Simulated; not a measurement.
# Cr2F6, r2SCAN: a self-consistent calculation at fixed positions

Program: an electronic-structure code (development build), plane waves with its own PAW datasets. The cell matches entry 2102657 of the Crystallography Open Database, at 0.975 times its volume per atom.

## Input

Lengths are in Å, energies in eV and positions fractional. Keys for the starting density, mixing and convergence are left out.

```yaml
crystal:
  lattice:
    - [2.31193535, 1.33479455, 4.35958861]
    - [-2.31193535, 1.33479455, 4.35958861]
    - [0.0, -2.6695891, 4.35958861]
  atoms:
    - { symbol: Cr, position: [0.0, 0.0, 0.0] }
    - { symbol: Cr, position: [0.5, 0.5, 0.5] }
    - { symbol: F, position: [0.908, 0.592, 0.25] }
    - { symbol: F, position: [0.25, 0.908, 0.592] }
    - { symbol: F, position: [0.592, 0.25, 0.908] }
    - { symbol: F, position: [0.092, 0.408, 0.75] }
    - { symbol: F, position: [0.75, 0.092, 0.408] }
    - { symbol: F, position: [0.408, 0.75, 0.092] }
kpoints:
  mp_grid: { grid: [5, 5, 5], shift: [0.0, 0.0, 0.0] }
magnetization:
  spin_polarized: true
scf:
  occupations: { method: fermi_dirac }
hamiltonian:
  pseudopotentials: { kind: paw }
  xc: r2scan
basis:
  ecutwfc: 500
```

## Result

- Free energy: -11631.0682 eV per cell, -1453.8835 eV per atom (its zero depends on the PAW datasets)
- Energy extrapolated to zero smearing: -11631.0682 eV per cell
- Valence electrons: 70
- k-points at the start of the run: 63 (the crystal's symmetry wasn't imposed)
- Spin: collinear
- Total spin moment of the cell: about 0.0 μB

Electrons near each atom are the smooth valence density's integral over a sphere (radii in Å: Cr 1.40, F 0.96). The spheres may overlap, only waves up to 11 Å⁻¹ are summed, and the values aren't ionic charges. The spin moments are the program's own, from other spheres that don't overlap.

| Atom | Electrons | Spin moment, μB |
|---|---|---|
| Cr 1 | 14.65 | -2.32 |
| Cr 2 | 14.65 | 2.32 |
| F 3 | 6.82 | 0.00 |
| F 4 | 6.82 | 0.00 |
| F 5 | 6.82 | 0.00 |
| F 6 | 6.82 | 0.00 |
| F 7 | 6.82 | 0.00 |
| F 8 | 6.82 | 0.00 |

Long-wave Fourier components of the smooth valence density, as its integral over the cell times exp(-iG·r), in electrons:

| h k l | d, Å | Re | Im |
|---|---|---|---|
| 0 1 1 | 3.415 | 20.8 | 0.00 |
| 1 0 1 | 3.415 | 20.8 | 0.00 |
| 1 1 0 | 3.415 | 20.8 | 0.00 |
| 1 2 1 | 2.533 | 15.5 | 0.00 |
| 2 1 1 | 2.533 | 15.5 | 0.00 |
| 1 1 2 | 2.533 | 15.5 | 0.00 |
| 1 -1 0 | 2.312 | 1.52 | 0.00 |
| 0 1 -1 | 2.312 | 1.52 | 0.00 |
| 1 0 -1 | 2.312 | 1.52 | 0.00 |
| 2 2 2 | 2.180 | -11.7 | 0.00 |
| 0 2 1 | 2.042 | -21.3 | 0.00 |
| 2 0 1 | 2.042 | 21.3 | 0.00 |
| 0 1 2 | 2.042 | 21.3 | 0.00 |
| 1 0 2 | 2.042 | -21.3 | 0.00 |

This state isn't known to be the ground state.
